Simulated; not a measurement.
# Ru3TbGa2, PBE: a self-consistent calculation at fixed positions

Program: an electronic-structure code (development build), plane waves with its own PAW datasets. The cell is a known structure type with other elements put in, then strained and with its atoms displaced. It was generated, and needn't be a real material.

## Input

Lengths are in Å, energies in eV and positions fractional. Keys for the starting density, mixing and convergence are left out.

```yaml
crystal:
  lattice:
    - [4.304327, 7.701532, -0.159557]
    - [-4.537158, 7.835957, 0.079468]
    - [-0.110196, -0.021317, 4.118854]
  atoms:
    - { symbol: Ru, position: [0.503502, 0.497894, 0.511735] }
    - { symbol: Ru, position: [0.500719, 0.997098, 0.501545] }
    - { symbol: Ru, position: [0.001969, 0.494605, 0.498106] }
    - { symbol: Tb, position: [0.999478, 0.00202, 0.015474] }
    - { symbol: Ga, position: [0.328571, 0.329218, 0.992175] }
    - { symbol: Ga, position: [0.667076, 0.671691, 0.98738] }
kpoints:
  mp_grid: { grid: [3, 3, 5], shift: [0.0, 0.5, 0.0] }
magnetization:
  spin_polarized: false
scf:
  occupations: { method: fermi_dirac, width: 0.0971 }
  lower_state_search: "off"
hamiltonian:
  pseudopotentials: { kind: paw }
  xc: pbe
basis:
  ecutwfc: 420
```

## Result

- Free energy: -35124.1679 eV per cell, -5854.0280 eV per atom (its zero depends on the PAW datasets)
- Energy extrapolated to zero smearing: -35123.3776 eV per cell
- Valence electrons: 93
- k-points at the start of the run: 23
- Spin: not polarised

Electrons near each atom are the smooth valence density's integral over a sphere (radii in Å: Ru 1.40, Tb 1.40, Ga 1.40). The spheres may overlap, only waves up to 11 Å⁻¹ are summed, and the values aren't ionic charges.

| Atom | Electrons |
|---|---|
| Ru 1 | 14.45 |
| Ru 2 | 14.48 |
| Ru 3 | 14.48 |
| Tb 4 | 16.68 |
| Ga 5 | 11.47 |
| Ga 6 | 11.48 |

Long-wave Fourier components of the smooth valence density, as its integral over the cell times exp(-iG·r), in electrons:

| h k l | d, Å | Re | Im |
|---|---|---|---|
| 0 1 0 | 7.778 | -9.21 | -0.61 |
| 1 1 0 | 7.766 | -10.7 | -0.96 |
| 1 0 0 | 7.576 | -9.46 | 0.10 |
| 1 2 0 | 4.527 | 23.4 | 0.08 |
| 1 -1 0 | 4.414 | 23.3 | 1.02 |
| 2 1 0 | 4.407 | 23.2 | 0.82 |
| 0 0 1 | 4.114 | -1.47 | 0.87 |
| 0 2 0 | 3.889 | 37.4 | 1.24 |
| 2 2 0 | 3.883 | 40.0 | 0.16 |
| 2 0 0 | 3.788 | 37.2 | -1.10 |
| 0 1 1 | 3.701 | 14.7 | -2.32 |
| 1 0 -1 | 3.697 | 15.0 | 2.73 |
| 1 1 -1 | 3.653 | 13.4 | 1.38 |
| 1 1 1 | 3.618 | 13.8 | -0.84 |

This state isn't known to be the ground state.
